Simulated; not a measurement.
# O6Ho2H6, PBE: a self-consistent calculation at fixed positions

Program: an electronic-structure code (development build), plane waves with its own PAW datasets. The cell is strained, with displaced atoms. It was generated, and needn't be a real material.

## Input

Lengths are in Å, energies in eV and positions fractional. Keys for the starting density, mixing and convergence are left out.

```yaml
crystal:
  lattice:
    - [6.333042, -0.09895, -0.027896]
    - [-3.252215, 5.570549, 0.049335]
    - [-0.015818, 0.023169, 3.666596]
  atoms:
    - { symbol: O, position: [0.394875, 0.311812, 0.249513] }
    - { symbol: O, position: [0.081735, 0.393968, 0.758546] }
    - { symbol: O, position: [0.686351, 0.080089, 0.248121] }
    - { symbol: O, position: [0.605999, 0.689246, 0.751077] }
    - { symbol: O, position: [0.918454, 0.606375, 0.259427] }
    - { symbol: O, position: [0.313614, 0.916317, 0.747424] }
    - { symbol: Ho, position: [0.332784, 0.664228, 0.255558] }
    - { symbol: Ho, position: [0.672762, 0.337958, 0.747083] }
    - { symbol: H, position: [0.274192, 0.137198, 0.251601] }
    - { symbol: H, position: [0.138407, 0.280036, 0.746826] }
    - { symbol: H, position: [0.862528, 0.136428, 0.247363] }
    - { symbol: H, position: [0.727032, 0.864903, 0.752619] }
    - { symbol: H, position: [0.865055, 0.724573, 0.258827] }
    - { symbol: H, position: [0.136459, 0.855645, 0.750434] }
kpoints:
  mp_grid: { grid: [4, 3, 5], shift: [0.0, 0.0, 0.5] }
magnetization:
  spin_polarized: false
scf:
  occupations: { method: fermi_dirac }
  lower_state_search: "off"
hamiltonian:
  pseudopotentials: { kind: paw }
  xc: pbe
basis:
  ecutwfc: 420
```

## Result

- Free energy: -26142.9850 eV per cell, -1867.3561 eV per atom (its zero depends on the PAW datasets)
- Energy extrapolated to zero smearing: -26142.2455 eV per cell
- Valence electrons: 84
- k-points at the start of the run: 31
- Spin: not polarised

Electrons near each atom are the smooth valence density's integral over a sphere (radii in Å: O 0.95, Ho 1.40, H 0.66). The spheres may overlap, only waves up to 11 Å⁻¹ are summed, and the values aren't ionic charges.

| Atom | Electrons |
|---|---|
| O 1 | 5.81 |
| O 2 | 5.84 |
| O 3 | 5.82 |
| O 4 | 5.81 |
| O 5 | 5.83 |
| O 6 | 5.81 |
| Ho 7 | 18.77 |
| Ho 8 | 18.76 |
| H 9 | 1.03 |
| H 10 | 1.05 |
| H 11 | 1.04 |
| H 12 | 1.01 |
| H 13 | 1.02 |
| H 14 | 1.04 |

Long-wave Fourier components of the smooth valence density, as its integral over the cell times exp(-iG·r), in electrons:

| h k l | d, Å | Re | Im |
|---|---|---|---|
| 1 -1 0 | 5.567 | -19.6 | 0.30 |
| 0 1 0 | 5.519 | -20.1 | 0.28 |
| 1 0 0 | 5.419 | -18.8 | 0.30 |
| 0 0 1 | 3.666 | -0.84 | 0.01 |
| 1 -2 0 | 3.225 | 16.7 | 0.15 |
| 2 -1 0 | 3.165 | 16.6 | -0.72 |
| 1 1 0 | 3.139 | 16.2 | -0.57 |
| 1 -1 -1 | 3.081 | -15.3 | 0.76 |
| 0 1 1 | 3.072 | 15.8 | -0.81 |
| 1 -1 1 | 3.043 | 16.0 | 0.05 |
| 1 0 -1 | 3.038 | 16.3 | -0.36 |
| 0 1 -1 | 3.036 | -14.9 | -0.36 |
| 1 0 1 | 3.035 | -15.7 | 0.50 |
| 2 -2 0 | 2.783 | -13.9 | 0.25 |

This state isn't known to be the ground state.
